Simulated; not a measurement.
# Co2CrGa, PBE: a self-consistent calculation at fixed positions

Program: an electronic-structure code (development build), plane waves with its own PAW datasets. The cell is strained, with displaced atoms. It was generated, and needn't be a real material.

## Input

Lengths are in Å, energies in eV and positions fractional. Keys for the starting density, mixing and convergence are left out.

```yaml
crystal:
  lattice:
    - [-0.026924, 2.852108, 2.884022]
    - [2.826985, -0.040321, 2.897419]
    - [2.804275, 2.842795, -0.017611]
  atoms:
    - { symbol: Co, position: [0.293992, 0.202067, 0.266807] }
    - { symbol: Co, position: [0.717843, 0.749818, 0.784181] }
    - { symbol: Cr, position: [0.006306, 0.039775, 0.943623] }
    - { symbol: Ga, position: [0.487385, 0.527813, 0.483113] }
kpoints:
  mp_grid: { grid: [5, 5, 5], shift: [0.0, 0.0, 0.0] }
magnetization:
  spin_polarized: false
scf:
  occupations: { method: fermi_dirac }
  lower_state_search: "off"
hamiltonian:
  pseudopotentials: { kind: paw }
  xc: pbe
basis:
  ecutwfc: 420
```

## Result

- Free energy: -17412.7196 eV per cell, -4353.1799 eV per atom (its zero depends on the PAW datasets)
- Energy extrapolated to zero smearing: -17412.6018 eV per cell
- Valence electrons: 61
- k-points at the start of the run: 63
- Spin: not polarised

Electrons near each atom are the smooth valence density's integral over a sphere (radii in Å: Co 1.39, Cr 1.40, Ga 1.40). The spheres may overlap, only waves up to 11 Å⁻¹ are summed, and the values aren't ionic charges.

| Atom | Electrons |
|---|---|
| Co 1 | 17.13 |
| Co 2 | 17.07 |
| Cr 3 | 13.71 |
| Ga 4 | 12.62 |

Long-wave Fourier components of the smooth valence density, as the integral over the cell of the density times exp(-iG·r), in electrons:

| h k l | d, Å | Re | Im |
|---|---|---|---|
| 0 1 0 | 3.338 | 4.19 | -0.21 |
| 1 0 0 | 3.317 | -5.89 | -0.92 |
| 0 0 1 | 3.302 | 1.26 | 2.23 |
| 1 1 1 | 3.275 | 1.28 | 0.50 |
| 1 1 0 | 2.899 | -6.89 | -6.35 |
| 1 0 1 | 2.867 | -6.42 | 9.28 |
| 0 1 1 | 2.829 | -6.24 | 0.56 |
| 0 1 -1 | 2.050 | 30.8 | 0.19 |
| 1 -1 0 | 2.031 | 30.8 | -0.20 |
| 2 1 1 | 2.028 | 32.1 | -0.75 |
| 1 0 -1 | 2.026 | 31.4 | -0.47 |
| 1 2 1 | 2.023 | 32.4 | -0.35 |
| 1 1 2 | 1.996 | 31.5 | -0.45 |
| 1 2 0 | 1.750 | -2.13 | -1.50 |

This state isn't known to be the ground state. Spin polarisation was switched off, and a magnetic state may lie much lower.
